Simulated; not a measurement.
# BiRb2NaH6, PBE: a self-consistent calculation at fixed positions

Program: an electronic-structure code (development build), plane waves with its own PAW datasets. The cell is a known structure type with other elements put in, at an estimated volume. It was generated, and needn't be a real material.

## Input

Lengths are in Å, energies in eV and positions fractional. Keys for the starting density, mixing and convergence are left out.

```yaml
crystal:
  lattice:
    - [0.0, 4.3398, 4.3398]
    - [4.3398, 0.0, 4.3398]
    - [4.3398, 4.3398, 0.0]
  atoms:
    - { symbol: Bi, position: [0.0, 0.0, 0.0] }
    - { symbol: Rb, position: [0.25, 0.25, 0.25] }
    - { symbol: Rb, position: [0.75, 0.75, 0.75] }
    - { symbol: Na, position: [0.5, 0.5, 0.5] }
    - { symbol: H, position: [0.76, 0.24, 0.24] }
    - { symbol: H, position: [0.24, 0.76, 0.24] }
    - { symbol: H, position: [0.24, 0.76, 0.76] }
    - { symbol: H, position: [0.76, 0.24, 0.76] }
    - { symbol: H, position: [0.24, 0.24, 0.76] }
    - { symbol: H, position: [0.76, 0.76, 0.24] }
kpoints:
  mp_grid: { grid: [4, 4, 4], shift: [0.0, 0.0, 0.0] }
magnetization:
  spin_polarized: false
scf:
  occupations: { method: fermi_dirac, width: 0.0442 }
  lower_state_search: "off"
hamiltonian:
  pseudopotentials: { kind: paw }
  xc: pbe
basis:
  ecutwfc: 420
```

## Result

- Free energy: -20512.2000 eV per cell, -2051.2200 eV per atom (its zero depends on the PAW datasets)
- Energy extrapolated to zero smearing: -20512.2000 eV per cell
- Valence electrons: 48
- k-points at the start of the run: 8
- Spin: not polarised

Electrons near each atom are the smooth valence density's integral over a sphere (radii in Å: Bi 1.40, Rb 1.40, Na 1.40, H 0.66). The spheres may overlap, only waves up to 11 Å⁻¹ are summed, and the values aren't ionic charges.

| Atom | Electrons |
|---|---|
| Bi 1 | 12.86 |
| Rb 2 | 7.47 |
| Rb 3 | 7.47 |
| Na 4 | 8.35 |
| H 5 | 0.63 |
| H 6 | 0.63 |
| H 7 | 0.63 |
| H 8 | 0.63 |
| H 9 | 0.63 |
| H 10 | 0.63 |

Long-wave Fourier components of the smooth valence density, as its integral over the cell times exp(-iG·r), in electrons:

| h k l | d, Å | Re | Im |
|---|---|---|---|
| 0 0 1 | 5.011 | 3.99 | 0.00 |
| 0 1 0 | 5.011 | 3.99 | 0.00 |
| 1 0 0 | 5.011 | 3.99 | 0.00 |
| 1 1 1 | 5.011 | 3.99 | 0.00 |
| 0 1 1 | 4.340 | 8.21 | 0.00 |
| 1 0 1 | 4.340 | 8.21 | 0.00 |
| 1 1 0 | 4.340 | 8.21 | 0.00 |
| 0 1 -1 | 3.069 | 21.8 | 0.00 |
| 1 0 -1 | 3.069 | 21.8 | 0.00 |
| 1 1 2 | 3.069 | 21.8 | 0.00 |
| 1 -1 0 | 3.069 | 21.8 | 0.00 |
| 1 2 1 | 3.069 | 21.8 | 0.00 |
| 2 1 1 | 3.069 | 21.8 | 0.00 |
| 0 1 2 | 2.617 | 0.40 | 0.00 |

This state isn't known to be the ground state.
